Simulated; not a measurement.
# Ni3YbB2, PBE: a self-consistent calculation at fixed positions

Program: an electronic-structure code (development build), plane waves with its own PAW datasets. The cell is a known structure type with other elements put in, then strained and with its atoms displaced. It was generated, and needn't be a real material.

## Input

Lengths are in Å, energies in eV and positions fractional. Keys for the starting density, mixing and convergence are left out.

```yaml
crystal:
  lattice:
    - [4.97869, 0.000856, -0.006697]
    - [-2.488604, 4.331161, 0.017031]
    - [-0.004057, 0.009572, 3.004226]
  atoms:
    - { symbol: Ni, position: [0.49264, 0.958253, 0.493503] }
    - { symbol: Ni, position: [0.498226, 0.492638, 0.483475] }
    - { symbol: Ni, position: [0.979178, 0.503992, 0.488473] }
    - { symbol: Yb, position: [0.998981, 0.98948, 0.004926] }
    - { symbol: B, position: [0.342936, 0.66484, 0.000176] }
    - { symbol: B, position: [0.665558, 0.333726, 0.014036] }
kpoints:
  mp_grid: { grid: [4, 4, 6], shift: [0.0, 0.5, 0.0] }
magnetization:
  spin_polarized: false
scf:
  occupations: { method: fermi_dirac }
  lower_state_search: "off"
hamiltonian:
  pseudopotentials: { kind: paw }
  xc: pbe
basis:
  ecutwfc: 420
```

## Result

- Free energy: -31627.9738 eV per cell, -5271.3290 eV per atom (its zero depends on the PAW datasets)
- Energy extrapolated to zero smearing: -31627.8730 eV per cell
- Valence electrons: 84
- k-points at the start of the run: 48
- Spin: not polarised

Electrons near each atom are the smooth valence density's integral over a sphere (radii in Å: Ni 1.38, Yb 1.40, B 1.15). The spheres may overlap, only waves up to 11 Å⁻¹ are summed, and the values aren't ionic charges.

| Atom | Electrons |
|---|---|
| Ni 1 | 18.37 |
| Ni 2 | 18.42 |
| Ni 3 | 18.33 |
| Yb 4 | 22.20 |
| B 5 | 3.09 |
| B 6 | 3.01 |

Long-wave Fourier components of the smooth valence density, as its integral over the cell times exp(-iG·r), in electrons:

| h k l | d, Å | Re | Im |
|---|---|---|---|
| 0 1 0 | 4.332 | 1.32 | 5.03 |
| 1 0 0 | 4.317 | 1.67 | 1.34 |
| 1 -1 0 | 4.316 | 2.56 | -0.74 |
| 0 0 1 | 3.004 | -21.5 | -3.63 |
| 1 1 0 | 2.498 | 4.63 | -3.40 |
| 1 -2 0 | 2.498 | 5.16 | 7.04 |
| 2 -1 0 | 2.489 | 4.31 | -6.16 |
| 0 1 1 | 2.476 | 26.0 | -0.69 |
| 1 -1 -1 | 2.472 | 25.5 | -0.81 |
| 1 0 1 | 2.467 | 25.8 | -0.29 |
| 1 0 -1 | 2.465 | 25.4 | -1.29 |
| 0 1 -1 | 2.461 | 25.8 | -3.26 |
| 1 -1 1 | 2.459 | 25.0 | -1.42 |
| 0 2 0 | 2.166 | 43.9 | 7.78 |

This state isn't known to be the ground state.
